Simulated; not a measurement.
# Fe2Ho, r2SCAN: a self-consistent calculation at fixed positions

Program: an electronic-structure code (development build), plane waves with its own PAW datasets. The cell is a known structure type with other elements put in, then strained and with its atoms displaced. It was generated, and needn't be a real material.

## Input

Lengths are in Å, energies in eV and positions fractional. Keys for the starting density, mixing and convergence are left out.

```yaml
crystal:
  lattice:
    - [3.545687, 0.005441, -0.005975]
    - [-1.768131, 3.08557, -0.002019]
    - [-0.006943, -0.006718, 4.146929]
  atoms:
    - { symbol: Fe, position: [0.336066, 0.669389, 0.50525] }
    - { symbol: Fe, position: [0.658717, 0.315, 0.493502] }
    - { symbol: Ho, position: [0.992571, 0.003215, 0.007136] }
kpoints:
  mp_grid: { grid: [6, 6, 4], shift: [0.5, 0.5, 0.0] }
magnetization:
  spin_polarized: false
scf:
  occupations: { method: fermi_dirac, width: 0.0227 }
  lower_state_search: standard
hamiltonian:
  pseudopotentials: { kind: paw }
  xc: r2scan
basis:
  ecutwfc: 500
```

## Result

- Free energy: -20297.6538 eV per cell, -6765.8846 eV per atom (its zero depends on the PAW datasets)
- Energy extrapolated to zero smearing: -20297.6325 eV per cell
- Valence electrons: 53
- k-points at the start of the run: 72
- Spin: not polarised

Electrons near each atom are the smooth valence density's integral over a sphere (radii in Å: Fe 1.40, Ho 1.40). The spheres may overlap, only waves up to 11 Å⁻¹ are summed, and the values aren't ionic charges.

| Atom | Electrons |
|---|---|
| Fe 1 | 16.79 |
| Fe 2 | 16.79 |
| Ho 3 | 19.05 |

Long-wave Fourier components of the smooth valence density, as its integral over the cell times exp(-iG·r), in electrons:

| h k l | d, Å | Re | Im |
|---|---|---|---|
| 0 0 1 | 4.147 | -10.4 | -0.84 |
| 0 1 0 | 3.088 | 3.54 | -0.79 |
| 1 0 0 | 3.079 | 1.47 | 0.44 |
| 1 -1 0 | 3.071 | 1.48 | 1.32 |
| 0 1 -1 | 2.481 | 21.2 | 0.71 |
| 1 0 -1 | 2.478 | 21.6 | 1.19 |
| 0 1 1 | 2.473 | 19.8 | -0.32 |
| 1 -1 -1 | 2.470 | 22.8 | 0.88 |
| 1 0 1 | 2.467 | 22.8 | 0.26 |
| 1 -1 1 | 2.466 | 21.6 | -0.03 |
| 0 0 2 | 2.073 | 26.9 | -0.73 |
| 1 1 0 | 1.783 | 22.7 | 1.18 |
| 1 -2 0 | 1.778 | 22.6 | -0.51 |
| 2 -1 0 | 1.773 | 22.6 | 0.66 |

This state isn't known to be the ground state.
